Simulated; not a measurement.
# Sn3Mn2Co4W2Ta, PBE: a self-consistent calculation at fixed positions

Program: an electronic-structure code (development build), plane waves with its own PAW datasets. The cell is a stack of two films. It was generated, and needn't be a real material.

## Input

Lengths are in Å, energies in eV and positions fractional. Keys for the starting density, mixing and convergence are left out.

```yaml
crystal:
  lattice:
    - [4.367817, 0.149047, 0.067408]
    - [2.312987, 3.773926, 0.049587]
    - [0.172699, 0.046985, 11.756649]
  atoms:
    - { symbol: Sn, position: [0.523966, 0.561704, 0.178527] }
    - { symbol: Sn, position: [0.892862, 0.888551, 0.437295] }
    - { symbol: Mn, position: [0.775219, 0.962594, 0.036089] }
    - { symbol: Mn, position: [0.17507, 0.238686, 0.311162] }
    - { symbol: Co, position: [0.27621, 0.056759, 0.10162] }
    - { symbol: Co, position: [0.573315, 0.452063, 0.392461] }
    - { symbol: Co, position: [0.849405, 0.81117, 0.223406] }
    - { symbol: Co, position: [0.205181, 0.274557, 0.52903] }
    - { symbol: W, position: [0.084487, 0.833625, 0.758595] }
    - { symbol: W, position: [0.676557, 0.501041, 0.922787] }
    - { symbol: Ta, position: [0.714354, 0.517683, 0.653193] }
    - { symbol: Sn, position: [0.409914, 0.09713, 0.848447] }
kpoints:
  mp_grid: { grid: [5, 5, 2], shift: [0.0, 0.5, 0.0] }
magnetization:
  spin_polarized: false
scf:
  occupations: { method: fermi_dirac }
  lower_state_search: "off"
hamiltonian:
  pseudopotentials: { kind: paw }
  xc: pbe
basis:
  ecutwfc: 420
```

## Result

- Free energy: -77065.5891 eV per cell, -6422.1324 eV per atom (its zero depends on the PAW datasets)
- Energy extrapolated to zero smearing: -77065.3036 eV per cell
- Valence electrons: 181
- k-points at the start of the run: 26
- Spin: not polarised

Electrons near each atom are the smooth valence density's integral over a sphere (radii in Å: Sn 1.40, Mn 1.40, Co 1.39, W 1.40, Ta 1.40). The spheres may overlap, only waves up to 11 Å⁻¹ are summed, and the values aren't ionic charges.

| Atom | Electrons |
|---|---|
| Sn 1 | 12.99 |
| Sn 2 | 12.72 |
| Mn 3 | 15.04 |
| Mn 4 | 14.68 |
| Co 5 | 17.45 |
| Co 6 | 17.13 |
| Co 7 | 17.19 |
| Co 8 | 16.80 |
| W 9 | 12.59 |
| W 10 | 12.56 |
| Ta 11 | 11.23 |
| Sn 12 | 12.91 |

Long-wave Fourier components of the smooth valence density, as its integral over the cell times exp(-iG·r), in electrons:

| h k l | d, Å | Re | Im |
|---|---|---|---|
| 0 0 1 | 11.752 | 2.23 | -27.1 |
| 0 0 2 | 5.876 | -1.45 | 4.30 |
| 0 0 3 | 3.917 | -12.4 | -11.0 |
| 1 1 0 | 3.872 | -11.9 | -5.69 |
| 1 1 1 | 3.711 | 3.82 | 0.81 |
| 0 1 0 | 3.693 | 8.76 | -5.65 |
| 1 0 0 | 3.646 | -3.66 | 5.08 |
| 1 1 -1 | 3.645 | -6.54 | -7.87 |
| 0 1 1 | 3.530 | 26.1 | 11.6 |
| 0 1 -1 | 3.516 | 23.8 | 17.4 |
| 1 0 1 | 3.503 | -7.85 | 8.62 |
| 1 0 -1 | 3.461 | -16.3 | 8.63 |
| 1 1 2 | 3.279 | -12.8 | 11.1 |
| 1 1 -2 | 3.190 | 3.70 | -8.53 |

This state isn't known to be the ground state.
